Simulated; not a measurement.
# Se4Cu2Al2, PBEsol with spin-orbit coupling: a self-consistent calculation at fixed positions

Program: an electronic-structure code (development build), plane waves with its own PAW datasets. The cell is a known structure type with other elements put in, then strained and with its atoms displaced. It was generated, and needn't be a real material.

## Input

Lengths are in Å, energies in eV and positions fractional. Keys for the starting density, mixing and convergence are left out.

```yaml
crystal:
  lattice:
    - [-0.009526, 5.409214, -0.034555]
    - [5.833914, -0.009526, 0.03666]
    - [2.876551, 2.733439, -5.444575]
  atoms:
    - { symbol: Se, position: [0.371958, 0.38, 0.746493] }
    - { symbol: Se, position: [0.623185, 0.102883, 0.267735] }
    - { symbol: Se, position: [0.891342, 0.877604, 0.750921] }
    - { symbol: Se, position: [0.160228, 0.628804, 0.221607] }
    - { symbol: Cu, position: [0.006733, 0.998256, 0.996141], spin: 1, spin_axis: [0.42697, 0.40572, -0.80814] }
    - { symbol: Cu, position: [0.762043, 0.26083, 0.496793], spin: 1, spin_axis: [0.42697, 0.40572, -0.80814] }
    - { symbol: Al, position: [0.488531, 0.51044, 0.993108] }
    - { symbol: Al, position: [0.271632, 0.780184, 0.470533] }
kpoints:
  mp_grid: { grid: [4, 4, 4], shift: [0.5, 0.0, 0.5] }
magnetization:
  noncollinear: true
  spin_orbit: true
scf:
  occupations: { method: cold, width: 0.0732 }
hamiltonian:
  pseudopotentials: { kind: paw_fr }
  xc: pbesol
basis:
  ecutwfc: 420
```

## Result

- Free energy: -35928.6926 eV per cell, -4491.0866 eV per atom (its zero depends on the PAW datasets)
- Energy extrapolated to zero smearing: -35928.6926 eV per cell
- Valence electrons: 108
- k-points at the start of the run: 64
- Spin: spinor wavefunctions, with every site's spin moment under 0.01 μB

Electrons near each atom are the smooth valence density's integral over a sphere (radii in Å: Se 1.40, Cu 1.40, Al 1.40). The spheres may overlap, only waves up to 11 Å⁻¹ are summed, and the values aren't ionic charges.

| Atom | Electrons |
|---|---|
| Se 1 | 15.18 |
| Se 2 | 15.24 |
| Se 3 | 15.19 |
| Se 4 | 15.30 |
| Cu 5 | 18.66 |
| Cu 6 | 18.54 |
| Al 7 | 2.35 |
| Al 8 | 2.36 |

Long-wave Fourier components of the smooth valence density, as the integral over the cell of the density times exp(-iG·r), in electrons:

| h k l | d, Å | Re | Im |
|---|---|---|---|
| 0 0 1 | 5.445 | 0.72 | 0.17 |
| 0 1 0 | 5.170 | 16.1 | -13.4 |
| 0 1 1 | 5.115 | 15.1 | 17.4 |
| 1 0 1 | 4.869 | 16.5 | -15.1 |
| 1 0 0 | 4.820 | 15.2 | 11.4 |
| 1 -1 0 | 3.973 | 0.23 | 3.03 |
| 1 1 1 | 3.960 | 0.19 | 3.23 |
| 1 -1 1 | 3.237 | 34.4 | 45.3 |
| 1 1 2 | 3.203 | 30.4 | -46.5 |
| 1 1 0 | 3.202 | 33.4 | 42.0 |
| 1 -1 -1 | 3.182 | 26.0 | -45.9 |
| 0 1 -1 | 3.100 | 12.1 | 17.9 |
| 0 1 2 | 3.064 | 16.3 | -9.47 |
| 1 0 2 | 3.032 | 10.7 | 13.0 |

This state isn't known to be the ground state.
